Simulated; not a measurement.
# Mn2O6Bi2, PBE +U: a self-consistent calculation at fixed positions

Program: an electronic-structure code (development build), plane waves with its own PAW datasets. The cell is a known structure type with other elements put in, at an estimated volume. It was generated, and needn't be a real material.

## Input

Lengths are in Å, energies in eV and positions fractional. Keys for the starting density, mixing and convergence are left out.

```yaml
crystal:
  lattice:
    - [3.93018389, 0.0, 0.0]
    - [0.0, 3.93018389, 0.0]
    - [0.0, 0.0, 7.86036778]
  atoms:
    - { symbol: Mn, position: [0.0, 0.0, 0.0], spin: 4.0 }
    - { symbol: Mn, position: [0.0, 0.0, 0.5], spin: 4.0 }
    - { symbol: O, position: [0.5, 0.0, 0.0] }
    - { symbol: O, position: [0.5, 0.0, 0.5] }
    - { symbol: O, position: [0.0, 0.5, 0.0] }
    - { symbol: O, position: [0.0, 0.5, 0.5] }
    - { symbol: O, position: [0.0, 0.0, 0.25] }
    - { symbol: O, position: [0.0, 0.0, 0.75] }
    - { symbol: Bi, position: [0.5, 0.5, 0.25] }
    - { symbol: Bi, position: [0.5, 0.5, 0.75] }
kpoints:
  mp_grid: { grid: [5, 5, 3], shift: [0.0, 0.0, 0.0] }
magnetization:
  spin_polarized: true
scf:
  occupations: { method: gaussian, width: 0.0718 }
hamiltonian:
  pseudopotentials: { kind: paw }
  xc: pbe
  hubbard:
    projectors: all-electron-ortho-atomic
    sites: [{ species: Mn, l: d, u_eff: 3.53 }]
basis:
  ecutwfc: 420
```

## Result

- Free energy: -35989.7522 eV per cell, -3598.9752 eV per atom (its zero depends on the PAW datasets)
- Energy extrapolated to zero smearing: -35989.7511 eV per cell
- Valence electrons: 96
- k-points at the start of the run: 12
- Spin: collinear
- Total spin moment of the cell: about 7.9 μB

Electrons near each atom are the smooth valence density's integral over a sphere (radii in Å: Mn 1.40, O 0.95, Bi 1.40). The spheres may overlap, only waves up to 11 Å⁻¹ are summed, and the values aren't ionic charges. The spin moments are the program's own, from other spheres that don't overlap.

| Atom | Electrons | Spin moment, μB |
|---|---|---|
| Mn 1 | 15.26 | 3.43 |
| Mn 2 | 15.26 | 3.43 |
| O 3 | 5.65 | -0.03 |
| O 4 | 5.65 | -0.03 |
| O 5 | 5.65 | -0.03 |
| O 6 | 5.65 | -0.03 |
| O 7 | 5.65 | -0.02 |
| O 8 | 5.65 | -0.02 |
| Bi 9 | 12.35 | 0.03 |
| Bi 10 | 12.35 | 0.03 |

Long-wave Fourier components of the smooth valence density, as the integral over the cell of the density times exp(-iG·r), in electrons:

| h k l | d, Å | Re | Im |
|---|---|---|---|
| 0 0 2 | 3.930 | 14.1 | 0.00 |
| 0 1 0 | 3.930 | 14.1 | 0.00 |
| 1 0 0 | 3.930 | 14.1 | 0.00 |
| 0 1 2 | 2.779 | 25.3 | 0.00 |
| 0 1 -2 | 2.779 | 25.3 | 0.00 |
| 1 0 2 | 2.779 | 25.3 | 0.00 |
| 1 0 -2 | 2.779 | 25.3 | 0.00 |
| 1 1 0 | 2.779 | 25.3 | 0.00 |
| 1 -1 0 | 2.779 | 25.3 | 0.00 |
| 1 1 2 | 2.269 | -15.3 | 0.00 |
| 1 1 -2 | 2.269 | -15.3 | 0.00 |
| 1 -1 2 | 2.269 | -15.3 | 0.00 |
| 1 -1 -2 | 2.269 | -15.3 | 0.00 |
| 0 0 4 | 1.965 | 40.9 | 0.00 |

This state isn't known to be the ground state.
